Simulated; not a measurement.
# Ga7Dy4Al8, PBE: a self-consistent calculation at fixed positions

Program: an electronic-structure code (development build), plane waves with its own PAW datasets. The cell is a crystal's, with a point defect. It was generated, and needn't be a real material.

## Input

Lengths are in Å, energies in eV and positions fractional. Keys for the starting density, mixing and convergence are left out.

```yaml
crystal:
  lattice:
    - [2.138885, 6.427434, 5.55351]
    - [8.47322, -0.05875, 0.100423]
    - [2.038975, 2.131049, -5.501391]
  atoms:
    - { symbol: Ga, position: [0.177473, 0.088321, 0.385732] }
    - { symbol: Ga, position: [0.185635, 0.584974, 0.413126] }
    - { symbol: Ga, position: [0.689403, 0.328783, 0.946257] }
    - { symbol: Ga, position: [0.689283, 0.834037, 0.966603] }
    - { symbol: Ga, position: [0.34207, 0.141433, 0.124181] }
    - { symbol: Ga, position: [0.805739, 0.407249, 0.591814] }
    - { symbol: Ga, position: [0.804946, 0.87274, 0.599517] }
    - { symbol: Dy, position: [0.997517, 0.992026, 0.021002] }
    - { symbol: Dy, position: [0.989191, 0.489659, 0.970342] }
    - { symbol: Dy, position: [0.518309, 0.223087, 0.507213] }
    - { symbol: Dy, position: [0.542505, 0.752008, 0.486378] }
    - { symbol: Al, position: [0.391376, 0.421135, 0.901756] }
    - { symbol: Al, position: [0.358, 0.932749, 0.872817] }
    - { symbol: Al, position: [0.880206, 0.179114, 0.387358] }
    - { symbol: Al, position: [0.851253, 0.677985, 0.353822] }
    - { symbol: Al, position: [0.162357, 0.306597, 0.636166] }
    - { symbol: Al, position: [0.130722, 0.806091, 0.612729] }
    - { symbol: Al, position: [0.61163, 0.086568, 0.117765] }
    - { symbol: Al, position: [0.652564, 0.52185, 0.128724] }
kpoints:
  mp_grid: { grid: [3, 3, 3], shift: [0.0, 0.5, 0.0] }
magnetization:
  spin_polarized: false
scf:
  occupations: { method: fermi_dirac }
  lower_state_search: "off"
hamiltonian:
  pseudopotentials: { kind: paw }
  xc: pbe
basis:
  ecutwfc: 420
```

## Result

- Free energy: -73193.1380 eV per cell, -3852.2704 eV per atom (its zero depends on the PAW datasets)
- Energy extrapolated to zero smearing: -73191.5430 eV per cell
- Valence electrons: 195
- k-points at the start of the run: 14
- Spin: not polarised

Electrons near each atom are the smooth valence density's integral over a sphere (radii in Å: Ga 1.40, Dy 1.40, Al 1.40). The spheres may overlap, only waves up to 11 Å⁻¹ are summed, and the values aren't ionic charges.

| Atom | Electrons |
|---|---|
| Ga 1 | 12.24 |
| Ga 2 | 12.08 |
| Ga 3 | 12.50 |
| Ga 4 | 12.30 |
| Ga 5 | 12.35 |
| Ga 6 | 12.22 |
| Ga 7 | 12.17 |
| Dy 8 | 17.83 |
| Dy 9 | 17.85 |
| Dy 10 | 17.85 |
| Dy 11 | 17.90 |
| Al 12 | 2.09 |
| Al 13 | 1.92 |
| Al 14 | 2.11 |
| Al 15 | 2.30 |
| Al 16 | 2.03 |
| Al 17 | 2.01 |
| Al 18 | 2.34 |
| Al 19 | 2.21 |

Long-wave Fourier components of the smooth valence density, as the integral over the cell of the density times exp(-iG·r), in electrons:

| h k l | d, Å | Re | Im |
|---|---|---|---|
| 1 0 0 | 8.006 | 2.95 | 21.7 |
| 0 1 0 | 7.554 | 9.24 | -8.87 |
| 1 1 0 | 6.782 | -19.4 | -2.24 |
| 0 1 1 | 5.684 | 0.09 | -21.4 |
| 0 0 1 | 5.590 | -7.26 | -2.52 |
| 1 0 -1 | 5.526 | 61.9 | 5.44 |
| 1 -1 -1 | 4.818 | 6.95 | 1.40 |
| 1 -1 0 | 4.740 | 4.38 | -13.6 |
| 1 1 1 | 4.471 | -4.74 | 0.75 |
| 2 1 0 | 4.183 | 12.5 | 1.66 |
| 1 1 -1 | 4.171 | 2.59 | -4.60 |
| 2 0 0 | 4.003 | 7.29 | -15.8 |
| 1 0 1 | 4.001 | 1.45 | 9.21 |
| 1 2 0 | 3.986 | 9.14 | -11.8 |

This state isn't known to be the ground state. Spin polarisation was switched off, and a magnetic state may lie much lower.
